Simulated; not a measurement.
# DyBr3, PBE with spin-orbit coupling: a self-consistent calculation at fixed positions

Program: an electronic-structure code (development build), plane waves with its own PAW datasets. The cell is a known structure type with other elements put in, at an estimated volume. It was generated, and needn't be a real material.

## Input

Lengths are in Å, energies in eV and positions fractional. Keys for the starting density, mixing and convergence are left out.

```yaml
crystal:
  lattice:
    - [5.31411169, 0.0, 0.0]
    - [0.0, 5.31411169, 0.0]
    - [0.0, 0.0, 5.31411169]
  atoms:
    - { symbol: Dy, position: [0.0, 0.0, 0.0], spin: 5, spin_axis: [0.09627, -0.89801, 0.42931] }
    - { symbol: Br, position: [0.5, 0.0, 0.0] }
    - { symbol: Br, position: [0.0, 0.5, 0.0] }
    - { symbol: Br, position: [0.0, 0.0, 0.5] }
kpoints:
  mp_grid: { grid: [4, 4, 4], shift: [0.5, 0.5, 0.5] }
magnetization:
  noncollinear: true
  spin_orbit: true
scf:
  occupations: { method: fermi_dirac }
hamiltonian:
  pseudopotentials: { kind: paw_fr }
  xc: pbe
basis:
  ecutwfc: 420
```

## Result

- Free energy: -18974.5618 eV per cell, -4743.6404 eV per atom (its zero depends on the PAW datasets)
- Energy extrapolated to zero smearing: -18974.4725 eV per cell
- Valence electrons: 41
- k-points at the start of the run: 32
- Spin: spinor wavefunctions
- Total spin moment of the cell: about (2.8, -2.8, 2.8) μB

Electrons near each atom are the smooth valence density's integral over a sphere (radii in Å: Dy 1.40, Br 1.40). The spheres may overlap, only waves up to 11 Å⁻¹ are summed, and the values aren't ionic charges. The spin moments are the program's own, under a smooth weight round each atom that overlaps its neighbours', so an atom can show some of a neighbour's spin and they needn't add up to the total.

| Atom | Electrons | Spin moment (x, y, z), μB |
|---|---|---|
| Dy 1 | 17.91 | 2.64, -2.65, 2.65 |
| Br 2 | 6.20 | 0.02, -0.02, 0.02 |
| Br 3 | 6.20 | 0.02, -0.02, 0.02 |
| Br 4 | 6.20 | 0.02, -0.02, 0.02 |

Long-wave Fourier components of the smooth valence density, as its integral over the cell times exp(-iG·r), in electrons:

| h k l | d, Å | Re | Im |
|---|---|---|---|
| 0 0 1 | 5.314 | 21.8 | 0.00 |
| 0 1 0 | 5.314 | 21.8 | 0.00 |
| 1 0 0 | 5.314 | 21.8 | 0.00 |
| 0 1 1 | 3.758 | 10.3 | 0.00 |
| 0 1 -1 | 3.758 | 10.3 | 0.00 |
| 1 0 1 | 3.758 | 10.3 | 0.00 |
| 1 0 -1 | 3.758 | 10.3 | 0.00 |
| 1 1 0 | 3.758 | 10.3 | 0.00 |
| 1 -1 0 | 3.758 | 10.3 | 0.00 |
| 1 1 1 | 3.068 | 3.75 | 0.00 |
| 1 1 -1 | 3.068 | 3.75 | 0.00 |
| 1 -1 1 | 3.068 | 3.75 | 0.00 |
| 1 -1 -1 | 3.068 | 3.75 | 0.00 |
| 0 0 2 | 2.657 | 18.2 | 0.00 |

This state isn't known to be the ground state. An open f shell has many self-consistent states, and a run often ends in a higher one.
